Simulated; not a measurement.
# Ni4Lu2, r2SCAN with spin-orbit coupling: a self-consistent calculation at fixed positions

Program: an electronic-structure code (development build), plane waves with its own PAW datasets. The cell is a known structure type with other elements put in, then strained and with its atoms displaced. It was generated, and needn't be a real material.

## Input

Lengths are in Å, energies in eV and positions fractional. Keys for the starting density, mixing and convergence are left out.

```yaml
crystal:
  lattice:
    - [-0.000981, 3.613817, 3.614087]
    - [3.610721, 0.000713, 3.612393]
    - [3.612198, 3.613601, -0.000764]
  atoms:
    - { symbol: Ni, position: [0.643406, 0.637658, 0.598411] }
    - { symbol: Ni, position: [0.071721, 0.623402, 0.643287] }
    - { symbol: Ni, position: [0.704129, 0.575177, 0.045788] }
    - { symbol: Ni, position: [0.629028, 0.09083, 0.610458] }
    - { symbol: Lu, position: [0.998638, 0.959595, 0.974763] }
    - { symbol: Lu, position: [0.234386, 0.249097, 0.256302] }
kpoints:
  mp_grid: { grid: [4, 4, 4], shift: [0.0, 0.0, 0.0] }
magnetization:
  noncollinear: true
  spin_orbit: true
scf:
  occupations: { method: fermi_dirac }
hamiltonian:
  pseudopotentials: { kind: paw_fr }
  xc: r2scan
basis:
  ecutwfc: 500
```

## Result

- Free energy: -52813.7825 eV per cell, -8802.2971 eV per atom (its zero depends on the PAW datasets)
- Energy extrapolated to zero smearing: -52813.7273 eV per cell
- Valence electrons: 122
- k-points at the start of the run: 36
- Spin: spinor wavefunctions, with every site's spin moment under 0.01 μB

Electrons near each atom are the smooth valence density's integral over a sphere (radii in Å: Ni 1.38, Lu 1.40). The spheres may overlap, only waves up to 11 Å⁻¹ are summed, and the values aren't ionic charges.

| Atom | Electrons |
|---|---|
| Ni 1 | 17.82 |
| Ni 2 | 18.16 |
| Ni 3 | 18.13 |
| Ni 4 | 17.74 |
| Lu 5 | 23.01 |
| Lu 6 | 22.94 |

Long-wave Fourier components of the smooth valence density, as its integral over the cell times exp(-iG·r), in electrons:

| h k l | d, Å | Re | Im |
|---|---|---|---|
| 1 0 0 | 4.173 | 11.3 | 11.7 |
| 0 0 1 | 4.173 | -0.28 | 9.71 |
| 1 1 1 | 4.171 | 5.60 | -1.57 |
| 0 1 0 | 4.170 | -2.30 | 6.25 |
| 1 1 0 | 3.614 | -13.9 | 2.35 |
| 1 0 1 | 3.613 | -1.66 | 1.73 |
| 0 1 1 | 3.612 | -17.0 | 3.10 |
| 1 0 -1 | 2.555 | 36.9 | -0.07 |
| 2 1 1 | 2.555 | 30.8 | 4.94 |
| 0 1 -1 | 2.555 | 30.6 | 1.41 |
| 1 1 2 | 2.555 | 31.4 | 4.02 |
| 1 -1 0 | 2.554 | 27.5 | -12.8 |
| 1 2 1 | 2.554 | 26.3 | 16.4 |
| 2 1 0 | 2.179 | 26.2 | 25.3 |

This state isn't known to be the ground state.
